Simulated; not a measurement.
# Ti8O24Sr8, PBEsol +U: a self-consistent calculation at fixed positions

Program: an electronic-structure code (development build), plane waves with its own PAW datasets. The cell is a crystal's, with a point defect. It was generated, and needn't be a real material.

## Input

Lengths are in Å, energies in eV and positions fractional. Keys for the starting density, mixing and convergence are left out.

```yaml
crystal:
  lattice:
    - [7.77674848, 0.0, 0.0]
    - [0.0, 7.77674848, 0.0]
    - [0.0, 0.0, 7.77674848]
  atoms:
    - { symbol: Ti, position: [0.0, 0.0, 0.0] }
    - { symbol: Ti, position: [0.0, 0.0, 0.5] }
    - { symbol: Ti, position: [0.0, 0.5, 0.0] }
    - { symbol: Ti, position: [0.0, 0.5, 0.5] }
    - { symbol: Ti, position: [0.5, 0.0, 0.0] }
    - { symbol: Ti, position: [0.5, 0.0, 0.5] }
    - { symbol: Ti, position: [0.5, 0.5, 0.008422708] }
    - { symbol: Ti, position: [0.5, 0.5, 0.491577292] }
    - { symbol: O, position: [0.25, 0.0, 0.0] }
    - { symbol: O, position: [0.25, 0.0, 0.5] }
    - { symbol: O, position: [0.25, 0.5, 0.0] }
    - { symbol: O, position: [0.25, 0.5, 0.5] }
    - { symbol: O, position: [0.75, 0.0, 0.0] }
    - { symbol: O, position: [0.75, 0.0, 0.5] }
    - { symbol: O, position: [0.75, 0.5, 0.0] }
    - { symbol: O, position: [0.75, 0.5, 0.5] }
    - { symbol: O, position: [0.0, 0.25, 0.0] }
    - { symbol: O, position: [0.0, 0.25, 0.5] }
    - { symbol: O, position: [0.0, 0.75, 0.0] }
    - { symbol: O, position: [0.0, 0.75, 0.5] }
    - { symbol: O, position: [0.5, 0.25, 0.0] }
    - { symbol: O, position: [0.5, 0.25, 0.5] }
    - { symbol: O, position: [0.5, 0.75, 0.0] }
    - { symbol: O, position: [0.5, 0.75, 0.5] }
    - { symbol: O, position: [0.0, 0.0, 0.25] }
    - { symbol: O, position: [0.0, 0.0, 0.75] }
    - { symbol: O, position: [0.0, 0.5, 0.25] }
    - { symbol: O, position: [0.0, 0.5, 0.75] }
    - { symbol: O, position: [0.5, 0.0, 0.25] }
    - { symbol: O, position: [0.5, 0.0, 0.75] }
    - { symbol: O, position: [0.5, 0.5, 0.25] }
    - { symbol: O, position: [0.5, 0.5, 0.75], spin: 1.0 }
    - { symbol: Sr, position: [0.25, 0.25, 0.25] }
    - { symbol: Sr, position: [0.25, 0.25, 0.75] }
    - { symbol: Sr, position: [0.25, 0.75, 0.25] }
    - { symbol: Sr, position: [0.25, 0.75, 0.75] }
    - { symbol: Sr, position: [0.75, 0.25, 0.25] }
    - { symbol: Sr, position: [0.75, 0.25, 0.75] }
    - { symbol: Sr, position: [0.75, 0.75, 0.25] }
    - { symbol: Sr, position: [0.75, 0.75, 0.75] }
kpoints:
  mp_grid: { grid: [3, 3, 3], shift: [0.0, 0.0, 0.0] }
magnetization:
  spin_polarized: true
scf:
  occupations: { method: fermi_dirac, width: 0.0873 }
hamiltonian:
  pseudopotentials: { kind: paw }
  xc: pbesol
  hubbard:
    projectors: all-electron-ortho-atomic
    sites: [{ species: O, l: p, u_eff: 7.02 }]
basis:
  ecutwfc: 420
total_charge: 1
```

## Result

- Free energy: -61205.5276 eV per cell, -1530.1382 eV per atom (its zero depends on the PAW datasets)
- Energy extrapolated to zero smearing: -61205.5274 eV per cell
- Valence electrons: 319
- k-points at the start of the run: 14 (the crystal's symmetry wasn't imposed)
- Spin: collinear

Electrons near each atom are the smooth valence density's integral over a sphere (radii in Å: Ti 1.40, O 0.95, Sr 1.40). The spheres may overlap, only waves up to 11 Å⁻¹ are summed, and the values aren't ionic charges. The spin moments are the program's own, from other spheres that don't overlap.

| Atom | Electrons | Spin moment, μB |
|---|---|---|
| Ti 1 | 11.98 | 0.00 |
| Ti 2 | 11.98 | 0.00 |
| Ti 3 | 11.97 | 0.00 |
| Ti 4 | 11.97 | 0.00 |
| Ti 5 | 11.98 | 0.00 |
| Ti 6 | 11.98 | 0.00 |
| Ti 7 | 12.02 | -0.02 |
| Ti 8 | 12.02 | -0.02 |
| O 9 | 5.81 | 0.00 |
| O 10 | 5.81 | 0.00 |
| O 11 | 5.81 | 0.00 |
| O 12 | 5.81 | 0.00 |
| O 13 | 5.81 | 0.00 |
| O 14 | 5.81 | 0.00 |
| O 15 | 5.81 | 0.00 |
| O 16 | 5.81 | 0.00 |
| O 17 | 5.81 | 0.00 |
| O 18 | 5.81 | 0.00 |
| O 19 | 5.81 | 0.00 |
| O 20 | 5.81 | 0.00 |
| O 21 | 5.80 | 0.04 |
| O 22 | 5.80 | 0.04 |
| O 23 | 5.80 | 0.04 |
| O 24 | 5.80 | 0.04 |
| O 25 | 5.81 | 0.00 |
| O 26 | 5.81 | 0.00 |
| O 27 | 5.81 | 0.00 |
| O 28 | 5.81 | 0.00 |
| O 29 | 5.81 | 0.01 |
| O 30 | 5.81 | 0.01 |
| O 31 | 5.85 | -0.01 |
| O 32 | 5.56 | 0.75 |
| Sr 33 | 8.03 | 0.00 |
| Sr 34 | 8.03 | 0.00 |
| Sr 35 | 8.03 | 0.00 |
| Sr 36 | 8.03 | 0.00 |
| Sr 37 | 8.03 | 0.00 |
| Sr 38 | 8.03 | 0.00 |
| Sr 39 | 8.03 | 0.00 |
| Sr 40 | 8.03 | 0.00 |

Long-wave Fourier components of the smooth valence density, as its integral over the cell times exp(-iG·r), in electrons:

| h k l | d, Å | Re | Im |
|---|---|---|---|
| 0 0 1 | 7.777 | 0.00 | -1.30 |
| 0 1 0 | 7.777 | 0.23 | 0.00 |
| 1 0 0 | 7.777 | 0.32 | 0.00 |
| 0 1 1 | 5.499 | 0.00 | 1.23 |
| 0 1 -1 | 5.499 | 0.00 | -1.23 |
| 1 0 1 | 5.499 | 0.00 | 1.25 |
| 1 0 -1 | 5.499 | 0.00 | -1.25 |
| 1 1 0 | 5.499 | -0.25 | 0.00 |
| 1 -1 0 | 5.499 | -0.25 | 0.00 |
| 1 1 1 | 4.490 | 0.00 | -1.19 |
| 1 1 -1 | 4.490 | 0.00 | 1.19 |
| 1 -1 1 | 4.490 | 0.00 | -1.19 |
| 1 -1 -1 | 4.490 | 0.00 | 1.19 |
| 0 0 2 | 3.888 | 60.6 | 0.00 |

This state isn't known to be the ground state.
